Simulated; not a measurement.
# FeLiO2, r2SCAN with spin-orbit coupling: a self-consistent calculation at fixed positions

Program: an electronic-structure code (development build), plane waves with its own PAW datasets. The cell is a known structure type with other elements put in, at an estimated volume. It was generated, and needn't be a real material.

## Input

Lengths are in Å, energies in eV and positions fractional. Keys for the starting density, mixing and convergence are left out.

```yaml
crystal:
  lattice:
    - [2.988167, 0.0, 0.0]
    - [-1.494084, 2.587832, 0.0]
    - [-1.494084, 0.862611, 4.716427]
  atoms:
    - { symbol: Fe, position: [0.0, 0.0, 0.0], spin: 4, spin_axis: [-0.2975, 0.17176, 0.93914] }
    - { symbol: Li, position: [0.5, 0.5, 0.5] }
    - { symbol: O, position: [0.25, 0.75, 0.75] }
    - { symbol: O, position: [0.75, 0.25, 0.25] }
kpoints:
  mp_grid: { grid: [7, 7, 4], shift: [0.5, 0.5, 0.0] }
magnetization:
  noncollinear: true
  spin_orbit: true
scf:
  occupations: { method: fermi_dirac }
hamiltonian:
  pseudopotentials: { kind: paw_fr }
  xc: r2scan
basis:
  ecutwfc: 500
```

## Result

- Free energy: -5829.0042 eV per cell, -1457.2510 eV per atom (its zero depends on the PAW datasets)
- Energy extrapolated to zero smearing: -5829.0035 eV per cell
- Valence electrons: 31
- k-points at the start of the run: 99
- Spin: spinor wavefunctions
- Total spin moment of the cell: about (-1.5, 0.9, 4.7) μB

Electrons near each atom are the smooth valence density's integral over a sphere (radii in Å: Fe 1.40, Li 1.40, O 0.95). The spheres may overlap, only waves up to 11 Å⁻¹ are summed, and the values aren't ionic charges. The spin moments are the program's own, under a smooth weight round each atom that overlaps its neighbours', so an atom can show some of a neighbour's spin and they needn't add up to the total.

| Atom | Electrons | Spin moment (x, y, z), μB |
|---|---|---|
| Fe 1 | 15.51 | -1.19, 0.69, 3.75 |
| Li 2 | 3.49 | -0.03, 0.01, 0.08 |
| O 3 | 5.71 | -0.20, 0.12, 0.63 |
| O 4 | 5.71 | -0.20, 0.12, 0.63 |

Long-wave Fourier components of the smooth valence density, as its integral over the cell times exp(-iG·r), in electrons:

| h k l | d, Å | Re | Im |
|---|---|---|---|
| 0 0 1 | 4.716 | 11.1 | 0.00 |
| 0 1 0 | 2.546 | 8.39 | 0.00 |
| 1 -1 -1 | 2.546 | 8.39 | 0.00 |
| 1 0 0 | 2.546 | 8.39 | 0.00 |
| 0 1 1 | 2.430 | 3.82 | 0.00 |
| 1 -1 0 | 2.430 | 3.82 | 0.00 |
| 1 0 -1 | 2.430 | 3.82 | 0.00 |
| 0 0 2 | 2.358 | 3.86 | 0.00 |
| 0 1 -1 | 2.089 | 16.7 | 0.00 |
| 1 -1 -2 | 2.089 | 16.7 | 0.00 |
| 1 0 1 | 2.089 | 16.7 | 0.00 |
| 0 1 2 | 1.910 | 6.54 | 0.00 |
| 1 -1 1 | 1.910 | 6.54 | 0.00 |
| 1 0 -2 | 1.910 | 6.54 | 0.00 |

This state isn't known to be the ground state.
